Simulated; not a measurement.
# Sr2Fe4Te6, LDA: a self-consistent calculation at fixed positions

Program: an electronic-structure code (development build), plane waves with its own PAW datasets. The cell is a known structure type with other elements put in, then strained and with its atoms displaced. It was generated, and needn't be a real material.

## Input

Lengths are in Å, energies in eV and positions fractional. Keys for the starting density, mixing and convergence are left out.

```yaml
crystal:
  lattice:
    - [4.700408, 5.987158, 0.08399]
    - [4.870393, -6.120241, -0.128383]
    - [0.026717, -0.100063, -5.779781]
  atoms:
    - { symbol: Sr, position: [0.690837, 0.308527, 0.745191] }
    - { symbol: Sr, position: [0.312139, 0.678355, 0.263467] }
    - { symbol: Fe, position: [0.834953, 0.840327, 0.992947] }
    - { symbol: Fe, position: [0.166274, 0.161058, 0.493572] }
    - { symbol: Fe, position: [0.151345, 0.163611, 0.004909] }
    - { symbol: Fe, position: [0.849836, 0.851328, 0.504262] }
    - { symbol: Te, position: [0.581757, 0.835833, 0.743444] }
    - { symbol: Te, position: [0.420042, 0.175957, 0.260609] }
    - { symbol: Te, position: [0.836135, 0.582732, 0.251386] }
    - { symbol: Te, position: [0.16603, 0.420548, 0.759183] }
    - { symbol: Te, position: [0.112085, 0.882191, 0.752914] }
    - { symbol: Te, position: [0.885834, 0.105, 0.233338] }
kpoints:
  mp_grid: { grid: [3, 3, 3], shift: [0.5, 0.5, 0.0] }
magnetization:
  spin_polarized: false
scf:
  occupations: { method: fermi_dirac }
  lower_state_search: "off"
hamiltonian:
  pseudopotentials: { kind: paw }
  xc: lda
basis:
  ecutwfc: 420
```

## Result

- Free energy: -65535.2564 eV per cell, -5461.2714 eV per atom (its zero depends on the PAW datasets)
- Energy extrapolated to zero smearing: -65535.0564 eV per cell
- Valence electrons: 180
- k-points at the start of the run: 14
- Spin: not polarised

Electrons near each atom are the smooth valence density's integral over a sphere (radii in Å: Sr 1.40, Fe 1.40, Te 1.40). The spheres may overlap, only waves up to 11 Å⁻¹ are summed, and the values aren't ionic charges.

| Atom | Electrons |
|---|---|
| Sr 1 | 7.92 |
| Sr 2 | 7.91 |
| Fe 3 | 15.96 |
| Fe 4 | 15.83 |
| Fe 5 | 15.93 |
| Fe 6 | 15.91 |
| Te 7 | 14.25 |
| Te 8 | 14.25 |
| Te 9 | 14.19 |
| Te 10 | 14.22 |
| Te 11 | 14.29 |
| Te 12 | 14.37 |

Long-wave Fourier components of the smooth valence density, as its integral over the cell times exp(-iG·r), in electrons:

| h k l | d, Å | Re | Im |
|---|---|---|---|
| 0 1 0 | 7.608 | 36.9 | -0.51 |
| 1 0 0 | 7.405 | 37.9 | 0.13 |
| 1 -1 0 | 6.049 | 51.3 | 1.69 |
| 0 0 1 | 5.777 | -0.03 | 0.09 |
| 1 1 0 | 4.784 | -27.1 | 3.51 |
| 0 1 1 | 4.665 | -15.8 | 0.01 |
| 1 0 -1 | 4.588 | -8.59 | 1.73 |
| 0 1 -1 | 4.539 | 14.4 | -1.31 |
| 1 0 1 | 4.523 | 14.4 | 2.00 |
| 1 -1 -1 | 4.252 | 16.2 | 5.75 |
| 1 -1 1 | 4.107 | -14.6 | 1.55 |
| 0 2 0 | 3.804 | -25.1 | 1.30 |
| 1 -2 0 | 3.754 | 36.2 | 2.33 |
| 2 0 0 | 3.703 | -24.4 | 0.36 |

This state isn't known to be the ground state.
